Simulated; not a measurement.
# K2NiO2, a composed functional: a self-consistent calculation at fixed positions

Program: an electronic-structure code (development build), plane waves with its own PAW datasets. The cell is disordered. It was generated, and needn't be a real material.

## Input

Lengths are in Å, energies in eV and positions fractional. Keys for the starting density, mixing and convergence are left out.

```yaml
crystal:
  lattice:
    - [4.791286, -1.340275, -0.16282]
    - [3.202017, 3.827053, 0.791445]
    - [0.06429, 0.586855, 4.902362]
  atoms:
    - { symbol: K, position: [0.361642, 0.682134, 0.992965] }
    - { symbol: K, position: [0.016506, 0.362996, 0.472032] }
    - { symbol: Ni, position: [0.63251, 0.121135, 0.807884] }
    - { symbol: O, position: [0.670177, 0.96023, 0.266269] }
    - { symbol: O, position: [0.905784, 0.562195, 0.91185] }
kpoints:
  mp_grid: { grid: [4, 4, 4], shift: [0.0, 0.0, 0.0] }
magnetization:
  spin_polarized: false
scf:
  occupations: { method: fermi_dirac, width: 0.0751 }
  lower_state_search: "off"
hamiltonian:
  pseudopotentials: { kind: paw }
  xc: { exchange: r2scan, correlation: pbesol }
basis:
  ecutwfc: 500
```

## Result

- Free energy: -10075.7518 eV per cell, -2015.1504 eV per atom (its zero depends on the PAW datasets)
- Energy extrapolated to zero smearing: -10075.7145 eV per cell
- Valence electrons: 48
- k-points at the start of the run: 36
- Spin: not polarised

Electrons near each atom are the smooth valence density's integral over a sphere (radii in Å: K 1.40, Ni 1.38, O 0.95). The spheres may overlap, only waves up to 11 Å⁻¹ are summed, and the values aren't ionic charges.

| Atom | Electrons |
|---|---|
| K 1 | 7.88 |
| K 2 | 7.90 |
| Ni 3 | 16.93 |
| O 4 | 5.41 |
| O 5 | 5.44 |

Long-wave Fourier components of the smooth valence density, as its integral over the cell times exp(-iG·r), in electrons:

| h k l | d, Å | Re | Im |
|---|---|---|---|
| 0 0 1 | 4.704 | 9.97 | 11.2 |
| 1 0 0 | 4.491 | -6.15 | 13.7 |
| 0 1 0 | 4.415 | 4.47 | -6.28 |
| 1 1 0 | 4.165 | -7.21 | 12.0 |
| 0 1 1 | 3.846 | 9.35 | 11.1 |
| 1 0 -1 | 3.572 | -2.10 | 7.60 |
| 1 1 1 | 3.327 | -4.10 | 8.09 |
| 1 0 1 | 2.999 | -14.8 | -3.46 |
| 1 1 -1 | 2.945 | 14.5 | 3.91 |
| 0 1 -1 | 2.824 | -7.24 | 2.87 |
| 1 -1 -1 | 2.635 | -11.1 | 9.17 |
| 1 -1 0 | 2.634 | -20.4 | 9.02 |
| 2 1 0 | 2.476 | -19.6 | -18.9 |
| 1 2 0 | 2.438 | 8.44 | 18.0 |

This state isn't known to be the ground state.
